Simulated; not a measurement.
# Sn4Ta4Ho3, r2SCAN: a self-consistent calculation at fixed positions

Program: an electronic-structure code (development build), plane waves with its own PAW datasets. The cell is a known structure type with other elements put in, at an estimated volume. It was generated, and needn't be a real material.

## Input

Lengths are in Å, energies in eV and positions fractional. Keys for the starting density, mixing and convergence are left out.

```yaml
crystal:
  lattice:
    - [0.0, 0.0, 4.476624]
    - [0.0, -6.950074, 0.0]
    - [7.372822, 3.475037, -2.238312]
  atoms:
    - { symbol: Sn, position: [0.5, 0.799, 0.0] }
    - { symbol: Sn, position: [0.5, 0.201, 0.0] }
    - { symbol: Ta, position: [0.327, 0.141, 0.654] }
    - { symbol: Ta, position: [0.673, 0.859, 0.346] }
    - { symbol: Ta, position: [0.327, 0.513, 0.654] }
    - { symbol: Ta, position: [0.673, 0.487, 0.346] }
    - { symbol: Ho, position: [0.0, 0.5, 0.0] }
    - { symbol: Ho, position: [0.129, 0.129, 0.258] }
    - { symbol: Ho, position: [0.871, 0.871, 0.742] }
    - { symbol: Sn, position: [0.215, 0.715, 0.43] }
    - { symbol: Sn, position: [0.785, 0.285, 0.57] }
kpoints:
  mp_grid: { grid: [4, 3, 3], shift: [0.0, 0.0, 0.0] }
magnetization:
  spin_polarized: false
scf:
  occupations: { method: fermi_dirac, width: 0.0353 }
  lower_state_search: standard
hamiltonian:
  pseudopotentials: { kind: paw }
  xc: r2scan
basis:
  ecutwfc: 500
```

## Result

- Free energy: -97914.1479 eV per cell, -8901.2862 eV per atom (its zero depends on the PAW datasets)
- Energy extrapolated to zero smearing: -97914.0085 eV per cell
- Valence electrons: 171
- k-points at the start of the run: 14
- Spin: not polarised

Electrons near each atom are the smooth valence density's integral over a sphere (radii in Å: Sn 1.40, Ta 1.40, Ho 1.40). The spheres may overlap, only waves up to 11 Å⁻¹ are summed, and the values aren't ionic charges.

| Atom | Electrons |
|---|---|
| Sn 1 | 12.68 |
| Sn 2 | 12.68 |
| Ta 3 | 11.51 |
| Ta 4 | 11.51 |
| Ta 5 | 11.51 |
| Ta 6 | 11.51 |
| Ho 7 | 18.95 |
| Ho 8 | 19.03 |
| Ho 9 | 19.03 |
| Sn 10 | 12.91 |
| Sn 11 | 12.91 |

Long-wave Fourier components of the smooth valence density, as its integral over the cell times exp(-iG·r), in electrons:

| h k l | d, Å | Re | Im |
|---|---|---|---|
| 0 0 1 | 7.373 | -6.41 | 0.00 |
| 0 1 0 | 6.287 | 1.01 | 0.00 |
| 0 1 -1 | 6.287 | 1.01 | 0.00 |
| 1 0 0 | 4.284 | 5.65 | 0.00 |
| 1 0 -1 | 4.284 | 5.62 | 0.00 |
| 0 1 1 | 4.013 | -8.10 | 0.00 |
| 0 1 -2 | 4.013 | -8.10 | 0.00 |
| 1 1 -1 | 3.764 | 3.32 | 0.00 |
| 1 -1 0 | 3.764 | 3.32 | 0.00 |
| 0 0 2 | 3.686 | 4.64 | 0.00 |
| 0 2 -1 | 3.475 | 26.7 | 0.00 |
| 1 1 0 | 3.352 | -11.9 | 0.00 |
| 1 1 -2 | 3.352 | -12.0 | 0.00 |
| 1 -1 1 | 3.352 | -11.9 | 0.00 |

This state isn't known to be the ground state.
